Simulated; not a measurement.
# TiO, a composed functional: a self-consistent calculation at fixed positions

Program: an electronic-structure code (development build), plane waves with its own PAW datasets. The cell is a known structure type with other elements put in, at an estimated volume. It was generated, and needn't be a real material.

## Input

Lengths are in Å, energies in eV and positions fractional. Keys for the starting density, mixing and convergence are left out.

```yaml
crystal:
  lattice:
    - [1.402678, 2.429505, 0.0]
    - [-1.402678, 2.429505, 0.0]
    - [0.0, 0.0, 2.662226]
  atoms:
    - { symbol: Ti, position: [0.3333, 0.3334, 0.5], spin: 1.0 }
    - { symbol: O, position: [0.0, 0.0, 0.0] }
kpoints:
  mp_grid: { grid: [5, 5, 4], shift: [0, 0, 0] }
magnetization:
  spin_polarized: true
scf:
  occupations: { method: fermi_dirac, width: 0.0169 }
hamiltonian:
  pseudopotentials: { kind: paw }
  xc:
    exchange: pbe
    correlation: pbe
    exx: { coeff: 0.345, omega: 0.216 }
basis:
  ecutwfc: 420
```

## Result

The hybrid ran on the mesh above. Its free energy and density were then corrected to a 7×7×7 mesh, by adding the change that a PBE run showed between the two meshes.

- Free energy: -3068.5614 eV per cell, -1534.2807 eV per atom (its zero depends on the PAW datasets)
- Valence electrons: 18
- k-points at the start of the run: 27
- Spin: collinear
- Total spin moment of the cell: about 0.0 μB

Electrons near each atom are the smooth valence density's integral over a sphere (radii in Å: Ti 1.40, O 0.95). The spheres may overlap, only waves up to 11 Å⁻¹ are summed, and the values aren't ionic charges. The spin moments are the program's own, from other spheres that don't overlap.

| Atom | Electrons | Spin moment, μB |
|---|---|---|
| Ti 1 | 11.72 | 0.01 |
| O 2 | 5.87 | 0.00 |

Long-wave Fourier components of the smooth valence density, as its integral over the cell times exp(-iG·r), in electrons:

| h k l | d, Å | Re | Im |
|---|---|---|---|
| 0 0 1 | 2.662 | -2.61 | 0.00 |
| 0 1 0 | 2.429 | 0.74 | -5.15 |
| 1 0 0 | 2.429 | 0.74 | -5.15 |
| 1 1 0 | 2.429 | 0.74 | 5.15 |
| 0 1 1 | 1.795 | 4.67 | 3.50 |
| 0 1 -1 | 1.795 | 4.67 | 3.50 |
| 1 0 1 | 1.795 | 4.67 | 3.51 |
| 1 0 -1 | 1.795 | 4.67 | 3.51 |
| 1 1 1 | 1.795 | 4.67 | -3.51 |
| 1 1 -1 | 1.795 | 4.67 | -3.51 |
| 1 2 0 | 1.403 | 4.13 | 0.00 |
| 1 -1 0 | 1.403 | 4.13 | 0.00 |
| 2 1 0 | 1.403 | 4.13 | 0.00 |
| 0 0 2 | 1.331 | 3.68 | 0.00 |

This state isn't known to be the ground state.
